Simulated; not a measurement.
# O6B2Tl6, r2SCAN: a self-consistent calculation at fixed positions

Program: an electronic-structure code (development build), plane waves with its own PAW datasets. The cell is a known structure type with other elements put in, at an estimated volume, with no exact symmetry. It was generated, and needn't be a real material.

## Input

Lengths are in Å, energies in eV and positions fractional. Keys for the starting density, mixing and convergence are left out.

```yaml
crystal:
  lattice:
    - [8.92010598, -0.06966617, -0.01679733]
    - [-4.52038591, 8.45129282, -0.02274875]
    - [-0.00683686, -0.01463838, 3.73018725]
  atoms:
    - { symbol: O, position: [0.568937, 0.16052, 0.24194] }
    - { symbol: O, position: [0.409461, 0.571109, 0.739389] }
    - { symbol: O, position: [0.847024, 0.417374, 0.243855] }
    - { symbol: O, position: [0.426171, 0.840989, 0.753747] }
    - { symbol: O, position: [0.581245, 0.423172, 0.261243] }
    - { symbol: O, position: [0.16953, 0.591132, 0.747723] }
    - { symbol: B, position: [0.67301, 0.339968, 0.247502] }
    - { symbol: B, position: [0.331825, 0.667412, 0.735744] }
    - { symbol: Tl, position: [0.293848, 0.354376, 0.269353] }
    - { symbol: Tl, position: [0.93974, 0.297757, 0.742893] }
    - { symbol: Tl, position: [0.650872, 0.947225, 0.2596] }
    - { symbol: Tl, position: [0.708274, 0.650331, 0.752973] }
    - { symbol: Tl, position: [0.057752, 0.69916, 0.231931] }
    - { symbol: Tl, position: [0.355985, 0.063468, 0.764052] }
kpoints:
  mp_grid: { grid: [3, 2, 5], shift: [0.5, 0.5, 0.5] }
magnetization:
  spin_polarized: false
scf:
  occupations: { method: fermi_dirac }
  lower_state_search: "off"
hamiltonian:
  pseudopotentials: { kind: paw }
  xc: r2scan
basis:
  ecutwfc: 500
```

## Result

- Free energy: -72480.1023 eV per cell, -5177.1502 eV per atom (its zero depends on the PAW datasets)
- Energy extrapolated to zero smearing: -72480.1023 eV per cell
- Valence electrons: 120
- k-points at the start of the run: 15
- Spin: not polarised

Electrons near each atom are the smooth valence density's integral over a sphere (radii in Å: O 0.95, B 1.15, Tl 1.40). The spheres may overlap, only waves up to 11 Å⁻¹ are summed, and the values aren't ionic charges.

| Atom | Electrons |
|---|---|
| O 1 | 5.73 |
| O 2 | 5.82 |
| O 3 | 5.86 |
| O 4 | 5.76 |
| O 5 | 5.83 |
| O 6 | 5.94 |
| B 7 | 4.84 |
| B 8 | 5.43 |
| Tl 9 | 11.20 |
| Tl 10 | 11.18 |
| Tl 11 | 11.17 |
| Tl 12 | 11.18 |
| Tl 13 | 11.19 |
| Tl 14 | 11.19 |

Long-wave Fourier components of the smooth valence density, as the integral over the cell of the density times exp(-iG·r), in electrons:

| h k l | d, Å | Re | Im |
|---|---|---|---|
| 0 1 0 | 8.415 | -16.1 | -0.47 |
| 1 -1 0 | 7.931 | -15.9 | 0.25 |
| 1 0 0 | 7.833 | -15.2 | -0.28 |
| 1 -2 0 | 4.781 | -12.2 | -0.03 |
| 1 1 0 | 4.717 | -13.9 | 1.55 |
| 2 -1 0 | 4.460 | -12.8 | 0.42 |
| 0 2 0 | 4.208 | -1.64 | -0.99 |
| 2 -2 0 | 3.965 | -1.23 | -0.41 |
| 2 0 0 | 3.916 | -2.20 | 1.62 |
| 0 0 1 | 3.730 | -0.37 | 0.13 |
| 0 1 -1 | 3.420 | 13.5 | 1.07 |
| 0 1 1 | 3.401 | -11.0 | 1.48 |
| 1 0 -1 | 3.377 | -10.9 | 0.55 |
| 1 -1 1 | 3.376 | -13.4 | -2.61 |

This state isn't known to be the ground state.
